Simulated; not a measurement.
# CsPbF6, PBE with spin-orbit coupling: a self-consistent calculation at fixed positions

Program: an electronic-structure code (development build), plane waves with its own PAW datasets. The cell is a known structure type with other elements put in, at an estimated volume. It was generated, and needn't be a real material.

## Input

Lengths are in Å, energies in eV and positions fractional. Keys for the starting density, mixing and convergence are left out.

```yaml
crystal:
  lattice:
    - [3.96589, 2.28971, 2.763349]
    - [-3.96589, 2.28971, 2.763349]
    - [0.0, -4.579419, 2.763349]
  atoms:
    - { symbol: Cs, position: [0.5, 0.5, 0.5] }
    - { symbol: Pb, position: [0.0, 0.0, 0.0] }
    - { symbol: F, position: [0.1993, 0.2839, 0.9179] }
    - { symbol: F, position: [0.9179, 0.1993, 0.2839] }
    - { symbol: F, position: [0.2839, 0.9179, 0.1993] }
    - { symbol: F, position: [0.8007, 0.7161, 0.0821] }
    - { symbol: F, position: [0.0821, 0.8007, 0.7161] }
    - { symbol: F, position: [0.7161, 0.0821, 0.8007] }
kpoints:
  mp_grid: { grid: [4, 4, 4], shift: [0.0, 0.0, 0.0] }
magnetization:
  noncollinear: true
  spin_orbit: true
scf:
  occupations: { method: fermi_dirac }
hamiltonian:
  pseudopotentials: { kind: paw_fr }
  xc: pbe
basis:
  ecutwfc: 420
```

## Result

- Free energy: -22465.7709 eV per cell, -2808.2214 eV per atom (its zero depends on the PAW datasets)
- Energy extrapolated to zero smearing: -22465.6596 eV per cell
- Valence electrons: 65
- k-points at the start of the run: 14
- Spin: spinor wavefunctions, with every site's spin moment under 0.01 μB

Electrons near each atom are the smooth valence density's integral over a sphere (radii in Å: Cs 1.40, Pb 1.40, F 0.96). The spheres may overlap, only waves up to 11 Å⁻¹ are summed, and the values aren't ionic charges.

| Atom | Electrons |
|---|---|
| Cs 1 | 6.68 |
| Pb 2 | 13.64 |
| F 3 | 6.74 |
| F 4 | 6.74 |
| F 5 | 6.74 |
| F 6 | 6.74 |
| F 7 | 6.74 |
| F 8 | 6.74 |

Long-wave Fourier components of the smooth valence density, as its integral over the cell times exp(-iG·r), in electrons:

| h k l | d, Å | Re | Im |
|---|---|---|---|
| 0 0 1 | 5.289 | 17.4 | 0.00 |
| 0 1 0 | 5.289 | 17.4 | 0.00 |
| 1 0 0 | 5.289 | 17.4 | 0.00 |
| 0 1 -1 | 3.966 | 13.8 | 0.00 |
| 1 0 -1 | 3.966 | 13.8 | 0.00 |
| 1 -1 0 | 3.966 | 13.8 | 0.00 |
| 0 1 1 | 3.549 | 13.0 | 0.00 |
| 1 0 1 | 3.549 | 13.0 | 0.00 |
| 1 1 0 | 3.549 | 13.0 | 0.00 |
| 1 -1 1 | 3.173 | 10.9 | 0.00 |
| 1 -1 -1 | 3.173 | 10.9 | 0.00 |
| 1 1 -1 | 3.173 | 10.9 | 0.00 |
| 1 1 1 | 2.763 | -21.2 | 0.00 |
| 0 0 2 | 2.645 | -3.49 | 0.00 |

A later search on this cell and these settings reached a state 4.6 meV per atom lower, so the state above isn't the ground state.
